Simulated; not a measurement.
# SmSe, r2SCANh: a self-consistent calculation at fixed positions

Program: an electronic-structure code (development build), plane waves with its own PAW datasets. The cell is a known structure type with other elements put in, at an estimated volume. It was generated, and needn't be a real material.

## Input

Lengths are in Å, energies in eV and positions fractional. Keys for the starting density, mixing and convergence are left out.

```yaml
crystal:
  lattice:
    - [0.0, 2.865653, 2.865653]
    - [2.865653, 0.0, 2.865653]
    - [2.865653, 2.865653, 0.0]
  atoms:
    - { symbol: Sm, position: [0.0, 0.0, 0.0] }
    - { symbol: Se, position: [0.5, 0.5, 0.5] }
kpoints:
  mp_grid: { grid: [3, 3, 3], shift: [0, 0, 0] }
magnetization:
  spin_polarized: false
scf:
  occupations: { method: methfessel_paxton, width: 0.0961 }
hamiltonian:
  pseudopotentials: { kind: paw }
  xc: r2scanh
basis:
  ecutwfc: 500
```

## Result

The hybrid ran on the mesh above. Its free energy and density were then corrected to a 5×5×5 mesh, by adding the change that an r2SCAN run showed between the two meshes.

- Free energy: -13733.9616 eV per cell, -6866.9808 eV per atom (its zero depends on the PAW datasets)
- Valence electrons: 32
- Spin: not polarised

Electrons near each atom are the smooth valence density's integral over a sphere (radii in Å: Sm 1.40, Se 1.40). The spheres may overlap, only waves up to 11 Å⁻¹ are summed, and the values aren't ionic charges.

| Atom | Electrons |
|---|---|
| Sm 1 | 13.79 |
| Se 2 | 15.35 |

Long-wave Fourier components of the smooth valence density, as its integral over the cell times exp(-iG·r), in electrons:

| h k l | d, Å | Re | Im |
|---|---|---|---|
| 0 0 1 | 3.309 | -2.11 | 0.00 |
| 0 1 0 | 3.309 | -2.11 | 0.00 |
| 1 0 0 | 3.309 | -2.11 | 0.00 |
| 1 1 1 | 3.309 | -2.11 | 0.00 |
| 0 1 1 | 2.866 | 19.0 | 0.00 |
| 1 0 1 | 2.866 | 19.0 | 0.00 |
| 1 1 0 | 2.866 | 19.0 | 0.00 |
| 0 1 -1 | 2.026 | 13.1 | 0.00 |
| 1 0 -1 | 2.026 | 13.1 | 0.00 |
| 1 1 2 | 2.026 | 13.1 | 0.00 |
| 1 -1 0 | 2.026 | 13.1 | 0.00 |
| 1 2 1 | 2.026 | 13.1 | 0.00 |
| 2 1 1 | 2.026 | 13.1 | 0.00 |
| 0 1 2 | 1.728 | -2.75 | 0.00 |

A later search on this cell and these settings reached a lower state, so the state above isn't the ground state.
